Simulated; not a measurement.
# Ga2Tb, r2SCAN: a self-consistent calculation at fixed positions

Program: an electronic-structure code (development build), plane waves with its own PAW datasets. The cell matches entry 1527395 of the Crystallography Open Database, at 1.009 times its volume per atom.

## Input

Lengths are in Å, energies in eV and positions fractional. Keys for the starting density, mixing and convergence are left out.

```yaml
crystal:
  lattice:
    - [4.1918819, 0.0, 0.0]
    - [-2.09594095, 3.63028003, 0.0]
    - [0.0, 0.0, 4.02641287]
  atoms:
    - { symbol: Ga, position: [0.3333, 0.6667, 0.5] }
    - { symbol: Ga, position: [0.6666, 0.3333, 0.5] }
    - { symbol: Tb, position: [0.0, 0.0, 0.0] }
kpoints:
  mp_grid: { grid: [5, 5, 5], shift: [0.0, 0.0, 0.5] }
magnetization:
  spin_polarized: false
scf:
  occupations: { method: methfessel_paxton, width: 0.0201 }
hamiltonian:
  pseudopotentials: { kind: paw }
  xc: r2scan
basis:
  ecutwfc: 500
```

## Result

- Free energy: -17533.8826 eV per cell, -5844.6275 eV per atom (its zero depends on the PAW datasets)
- Energy extrapolated to zero smearing: -17533.8826 eV per cell
- Valence electrons: 45
- k-points at the start of the run: 27
- Spin: not polarised

Electrons near each atom are the smooth valence density's integral over a sphere (radii in Å: Ga 1.40, Tb 1.40). The spheres may overlap, only waves up to 11 Å⁻¹ are summed, and the values aren't ionic charges.

| Atom | Electrons |
|---|---|
| Ga 1 | 12.36 |
| Ga 2 | 12.36 |
| Tb 3 | 16.82 |

Long-wave Fourier components of the smooth valence density, as its integral over the cell times exp(-iG·r), in electrons:

| h k l | d, Å | Re | Im |
|---|---|---|---|
| 0 0 1 | 4.026 | -6.91 | 0.00 |
| 0 1 0 | 3.630 | 3.07 | 0.00 |
| 1 0 0 | 3.630 | 3.07 | 0.00 |
| 1 -1 0 | 3.630 | 3.07 | 0.00 |
| 0 1 1 | 2.696 | 19.1 | 0.00 |
| 0 1 -1 | 2.696 | 19.1 | 0.00 |
| 1 0 1 | 2.696 | 19.1 | 0.00 |
| 1 0 -1 | 2.696 | 19.1 | 0.00 |
| 1 -1 1 | 2.696 | 19.1 | 0.00 |
| 1 -1 -1 | 2.696 | 19.1 | 0.00 |
| 1 1 0 | 2.096 | 22.4 | 0.00 |
| 1 -2 0 | 2.096 | 22.4 | 0.00 |
| 2 -1 0 | 2.096 | 22.4 | 0.01 |
| 0 0 2 | 2.013 | 21.6 | 0.00 |

A later search on this cell and these settings reached a state 2.1 meV per atom lower, so the state above isn't the ground state.
